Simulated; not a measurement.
# LaAgO2, a composed functional: a self-consistent calculation at fixed positions

Program: an electronic-structure code (development build), plane waves with its own PAW datasets. The cell is a known structure type with other elements put in, at an estimated volume. It was generated, and needn't be a real material.

## Input

Lengths are in Å, energies in eV and positions fractional. Keys for the starting density, mixing and convergence are left out.

```yaml
crystal:
  lattice:
    - [3.584817, 0.0, 0.0]
    - [-1.792409, 3.104545, 0.0]
    - [0.0, -2.069693, 6.67029]
  atoms:
    - { symbol: La, position: [0.5, 0.0, 0.5] }
    - { symbol: Ag, position: [0.0, 0.0, 0.0] }
    - { symbol: O, position: [0.111, 0.222, 0.333] }
    - { symbol: O, position: [0.889, 0.778, 0.667] }
kpoints:
  mp_grid: { grid: [6, 6, 3], shift: [0.0, 0.5, 0.0] }
magnetization:
  spin_polarized: false
scf:
  occupations: { method: methfessel_paxton, width: 0.0656 }
  lower_state_search: "off"
hamiltonian:
  pseudopotentials: { kind: paw }
  xc: { exchange: r2scan, correlation: pbe }
basis:
  ecutwfc: 500
```

## Result

- Free energy: -15008.4244 eV per cell, -3752.1061 eV per atom (its zero depends on the PAW datasets)
- Energy extrapolated to zero smearing: -15008.4244 eV per cell
- Valence electrons: 42
- k-points at the start of the run: 33
- Spin: not polarised

Electrons near each atom are the smooth valence density's integral over a sphere (radii in Å: La 1.40, Ag 1.40, O 0.95). The spheres may overlap, only waves up to 11 Å⁻¹ are summed, and the values aren't ionic charges.

| Atom | Electrons |
|---|---|
| La 1 | 8.41 |
| Ag 2 | 17.88 |
| O 3 | 5.73 |
| O 4 | 5.73 |

Long-wave Fourier components of the smooth valence density, as its integral over the cell times exp(-iG·r), in electrons:

| h k l | d, Å | Re | Im |
|---|---|---|---|
| 0 0 1 | 6.670 | 2.85 | 0.00 |
| 0 0 2 | 3.335 | 13.5 | 0.00 |
| 1 -1 0 | 3.068 | 15.7 | 0.00 |
| 0 1 -1 | 3.068 | 15.7 | 0.00 |
| 1 0 0 | 3.068 | 15.7 | 0.00 |
| 1 0 -1 | 2.965 | 18.1 | 0.00 |
| 1 -1 1 | 2.965 | 18.1 | 0.00 |
| 0 1 0 | 2.965 | 18.1 | 0.00 |
| 0 1 -2 | 2.638 | 6.86 | 0.00 |
| 1 0 1 | 2.638 | 6.86 | 0.00 |
| 1 -1 -1 | 2.638 | 6.86 | 0.00 |
| 1 0 -2 | 2.453 | 0.63 | 0.00 |
| 1 -1 2 | 2.453 | 0.63 | 0.00 |
| 0 1 1 | 2.453 | 0.63 | 0.00 |

This state isn't known to be the ground state.
